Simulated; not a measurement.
# O8Be2Re2, r2SCAN: a self-consistent calculation at fixed positions

Program: an electronic-structure code (development build), plane waves with its own PAW datasets. The cell is a known structure type with other elements put in, at an estimated volume. It was generated, and needn't be a real material.

## Input

Lengths are in Å, energies in eV and positions fractional. Keys for the starting density, mixing and convergence are left out.

```yaml
crystal:
  lattice:
    - [4.618498, 2.814634, 0.0]
    - [4.618498, -2.814634, 0.0]
    - [0.158253, 0.0, -4.55444]
  atoms:
    - { symbol: O, position: [0.1249, 0.1249, 0.218] }
    - { symbol: O, position: [0.8751, 0.8751, 0.782] }
    - { symbol: Be, position: [0.253, 0.253, 0.495] }
    - { symbol: Be, position: [0.747, 0.747, 0.505] }
    - { symbol: O, position: [0.3786, 0.918, 0.7067] }
    - { symbol: O, position: [0.082, 0.6214, 0.2933] }
    - { symbol: O, position: [0.6214, 0.082, 0.2933] }
    - { symbol: O, position: [0.918, 0.3786, 0.7067] }
    - { symbol: O, position: [0.4104, 0.4104, 0.755] }
    - { symbol: O, position: [0.5896, 0.5896, 0.245] }
    - { symbol: Re, position: [0.7737, 0.2263, 0.0] }
    - { symbol: Re, position: [0.2263, 0.7737, 0.0] }
kpoints:
  mp_grid: { grid: [4, 4, 4], shift: [0.5, 0.5, 0.5] }
magnetization:
  spin_polarized: false
scf:
  occupations: { method: cold, width: 0.0156 }
  lower_state_search: "off"
hamiltonian:
  pseudopotentials: { kind: paw }
  xc: r2scan
basis:
  ecutwfc: 500
```

## Result

- Free energy: -26497.4700 eV per cell, -2208.1225 eV per atom (its zero depends on the PAW datasets)
- Energy extrapolated to zero smearing: -26497.4700 eV per cell
- Valence electrons: 82
- k-points at the start of the run: 20
- Spin: not polarised

Electrons near each atom are the smooth valence density's integral over a sphere (radii in Å: O 0.95, Be 1.31, Re 1.40). The spheres may overlap, only waves up to 11 Å⁻¹ are summed, and the values aren't ionic charges.

| Atom | Electrons |
|---|---|
| O 1 | 5.75 |
| O 2 | 5.75 |
| Be 3 | 2.59 |
| Be 4 | 2.59 |
| O 5 | 5.74 |
| O 6 | 5.74 |
| O 7 | 5.74 |
| O 8 | 5.74 |
| O 9 | 5.67 |
| O 10 | 5.67 |
| Re 11 | 14.27 |
| Re 12 | 14.27 |

Long-wave Fourier components of the smooth valence density, as its integral over the cell times exp(-iG·r), in electrons:

| h k l | d, Å | Re | Im |
|---|---|---|---|
| 0 1 0 | 4.806 | 3.41 | 0.00 |
| 1 0 0 | 4.806 | 3.41 | 0.00 |
| 1 1 0 | 4.616 | 18.5 | 0.00 |
| 0 0 1 | 4.554 | 16.7 | 0.00 |
| 0 1 1 | 3.336 | 3.74 | 0.00 |
| 1 0 1 | 3.336 | 3.74 | 0.00 |
| 1 1 1 | 3.300 | 19.6 | 0.00 |
| 0 1 -1 | 3.276 | 3.04 | 0.00 |
| 1 0 -1 | 3.276 | 3.04 | 0.00 |
| 1 1 -1 | 3.187 | 19.5 | 0.00 |
| 1 -1 0 | 2.815 | -13.0 | 0.00 |
| 1 2 0 | 2.700 | -4.60 | 0.00 |
| 2 1 0 | 2.700 | -4.60 | 0.00 |
| 0 2 0 | 2.403 | -4.54 | 0.00 |

This state isn't known to be the ground state.
